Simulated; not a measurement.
# Pb4S4Br4, a composed functional: a self-consistent calculation at fixed positions

Program: an electronic-structure code (development build), plane waves with its own PAW datasets. The cell is a known structure type with other elements put in, at an estimated volume. It was generated, and needn't be a real material.

## Input

Lengths are in Å, energies in eV and positions fractional. Keys for the starting density, mixing and convergence are left out.

```yaml
crystal:
  lattice:
    - [8.115442, 0.0, 0.0]
    - [0.0, 9.815435, 0.0]
    - [0.0, 0.0, 4.057721]
  atoms:
    - { symbol: Pb, position: [0.138, 0.135, 0.25] }
    - { symbol: Pb, position: [0.862, 0.865, 0.75] }
    - { symbol: Pb, position: [0.638, 0.365, 0.25] }
    - { symbol: Pb, position: [0.362, 0.635, 0.75] }
    - { symbol: S, position: [0.8, 0.04, 0.25] }
    - { symbol: S, position: [0.2, 0.96, 0.75] }
    - { symbol: S, position: [0.3, 0.46, 0.25] }
    - { symbol: S, position: [0.7, 0.54, 0.75] }
    - { symbol: Br, position: [0.48, 0.82, 0.25] }
    - { symbol: Br, position: [0.52, 0.18, 0.75] }
    - { symbol: Br, position: [0.98, 0.68, 0.25] }
    - { symbol: Br, position: [0.02, 0.32, 0.75] }
kpoints:
  mp_grid: { grid: [3, 2, 5], shift: [0.0, 0.5, 0.5] }
magnetization:
  spin_polarized: false
scf:
  occupations: { method: fermi_dirac }
  lower_state_search: "off"
hamiltonian:
  pseudopotentials: { kind: paw }
  xc: { exchange: r2scan, correlation: pbe }
basis:
  ecutwfc: 500
```

## Result

- Free energy: -62473.7789 eV per cell, -5206.1482 eV per atom (its zero depends on the PAW datasets)
- Energy extrapolated to zero smearing: -62473.6292 eV per cell
- Valence electrons: 108
- k-points at the start of the run: 6
- Spin: not polarised

Electrons near each atom are the smooth valence density's integral over a sphere (radii in Å: Pb 1.40, S 1.32, Br 1.40). The spheres may overlap, only waves up to 11 Å⁻¹ are summed, and the values aren't ionic charges.

| Atom | Electrons |
|---|---|
| Pb 1 | 11.82 |
| Pb 2 | 11.82 |
| Pb 3 | 11.82 |
| Pb 4 | 11.82 |
| S 5 | 5.20 |
| S 6 | 5.20 |
| S 7 | 5.20 |
| S 8 | 5.20 |
| Br 9 | 6.08 |
| Br 10 | 6.08 |
| Br 11 | 6.08 |
| Br 12 | 6.08 |

Long-wave Fourier components of the smooth valence density, as its integral over the cell times exp(-iG·r), in electrons:

| h k l | d, Å | Re | Im |
|---|---|---|---|
| 1 1 0 | 6.255 | 16.3 | 0.00 |
| 1 -1 0 | 6.255 | 16.3 | 0.00 |
| 0 2 0 | 4.908 | -2.56 | 0.00 |
| 1 2 0 | 4.199 | -20.3 | 0.00 |
| 1 -2 0 | 4.199 | 20.3 | 0.00 |
| 2 0 0 | 4.058 | -1.75 | 0.00 |
| 0 1 1 | 3.750 | -15.9 | 0.00 |
| 0 1 -1 | 3.750 | 15.9 | 0.00 |
| 2 1 0 | 3.750 | -28.2 | 0.00 |
| 2 -1 0 | 3.750 | 28.2 | 0.00 |
| 1 1 1 | 3.404 | -5.83 | 0.00 |
| 1 1 -1 | 3.404 | 5.83 | 0.00 |
| 1 -1 1 | 3.404 | -5.83 | 0.00 |
| 1 -1 -1 | 3.404 | 5.83 | 0.00 |

This state isn't known to be the ground state.
